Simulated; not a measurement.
# Ba4F16Ni4, r2SCAN: a self-consistent calculation at fixed positions

Program: an electronic-structure code (development build), plane waves with its own PAW datasets. The cell is a crystal's, with a point defect. It was generated, and needn't be a real material.

## Input

Lengths are in Å, energies in eV and positions fractional. Keys for the starting density, mixing and convergence are left out.

```yaml
crystal:
  lattice:
    - [4.290665, 0.04567, 6.093436]
    - [2.020552, -7.270172, 0.032379]
    - [4.068794, 0.033899, -5.934549]
  atoms:
    - { symbol: Ba, position: [0.453315, 0.71626, 0.702604] }
    - { symbol: Ba, position: [0.941407, 0.69119, 0.19763] }
    - { symbol: Ba, position: [0.066686, 0.296986, 0.826032] }
    - { symbol: Ba, position: [0.547308, 0.287887, 0.323682] }
    - { symbol: F, position: [0.056015, 0.175509, 0.334004] }
    - { symbol: Ni, position: [0.581585, 0.188496, 0.8354] }
    - { symbol: Ni, position: [0.392951, 0.8264, 0.168317] }
    - { symbol: Ni, position: [0.901171, 0.81642, 0.685206] }
    - { symbol: F, position: [0.413039, 0.405676, 0.889678] }
    - { symbol: F, position: [0.912373, 0.396824, 0.409085] }
    - { symbol: F, position: [0.369161, 0.603341, 0.360419] }
    - { symbol: F, position: [0.843445, 0.604275, 0.826217] }
    - { symbol: F, position: [0.157002, 0.343375, 0.165735] }
    - { symbol: F, position: [0.664714, 0.309933, 0.701387] }
    - { symbol: F, position: [0.06871, 0.677111, 0.595309] }
    - { symbol: F, position: [0.587915, 0.664077, 0.092988] }
    - { symbol: F, position: [0.202416, 0.971308, 0.300716] }
    - { symbol: F, position: [0.696264, 0.947116, 0.800836] }
    - { symbol: F, position: [0.446997, 0.039218, 0.045871] }
    - { symbol: Ni, position: [0.940525, 0.044445, 0.549657] }
    - { symbol: F, position: [0.331219, 0.159992, 0.616363] }
    - { symbol: F, position: [0.806286, 0.182492, 0.095967] }
    - { symbol: F, position: [0.165408, 0.850743, 0.9331] }
    - { symbol: F, position: [0.64518, 0.863571, 0.437744] }
kpoints:
  mp_grid: { grid: [3, 3, 3], shift: [0.0, 0.0, 0.0] }
magnetization:
  spin_polarized: false
scf:
  occupations: { method: fermi_dirac, width: 0.0207 }
  lower_state_search: "off"
hamiltonian:
  pseudopotentials: { kind: paw }
  xc: r2scan
total_charge: -2
basis:
  ecutwfc: 500
```

## Result

- Free energy: -60193.1844 eV per cell, -2508.0493 eV per atom (its zero depends on the PAW datasets)
- Energy extrapolated to zero smearing: -60193.1622 eV per cell
- Valence electrons: 226
- k-points at the start of the run: 14
- Spin: not polarised

Electrons near each atom are the smooth valence density's integral over a sphere (radii in Å: Ba 1.40, F 0.96, Ni 1.38). The spheres may overlap, only waves up to 11 Å⁻¹ are summed, and the values aren't ionic charges.

| Atom | Electrons |
|---|---|
| Ba 1 | 7.35 |
| Ba 2 | 7.34 |
| Ba 3 | 7.40 |
| Ba 4 | 7.35 |
| F 5 | 6.62 |
| Ni 6 | 18.80 |
| Ni 7 | 17.75 |
| Ni 8 | 18.24 |
| F 9 | 6.75 |
| F 10 | 6.72 |
| F 11 | 6.75 |
| F 12 | 6.78 |
| F 13 | 6.74 |
| F 14 | 6.96 |
| F 15 | 6.76 |
| F 16 | 6.76 |
| F 17 | 6.65 |
| F 18 | 6.74 |
| F 19 | 6.74 |
| Ni 20 | 17.73 |
| F 21 | 6.69 |
| F 22 | 6.68 |
| F 23 | 6.73 |
| F 24 | 6.71 |

Long-wave Fourier components of the smooth valence density, as its integral over the cell times exp(-iG·r), in electrons:

| h k l | d, Å | Re | Im |
|---|---|---|---|
| 0 1 0 | 7.289 | 31.8 | 4.44 |
| 1 0 0 | 6.817 | -0.86 | 10.2 |
| 0 0 1 | 6.591 | -2.41 | 15.5 |
| 1 0 -1 | 6.011 | -2.38 | -15.3 |
| 1 1 0 | 5.627 | 9.22 | 9.24 |
| 0 1 1 | 5.503 | -1.32 | 4.01 |
| 1 -1 -1 | 4.641 | -48.7 | -22.8 |
| 1 1 -1 | 4.634 | 39.5 | -3.24 |
| 1 -1 0 | 4.513 | -2.84 | -1.35 |
| 0 1 -1 | 4.443 | -14.2 | -8.13 |
| 1 0 1 | 4.036 | -64.4 | -0.68 |
| 1 1 1 | 3.995 | -60.9 | -8.06 |
| 0 2 0 | 3.644 | -34.8 | 3.89 |
| 2 0 -1 | 3.643 | -13.9 | -17.7 |

This state isn't known to be the ground state.
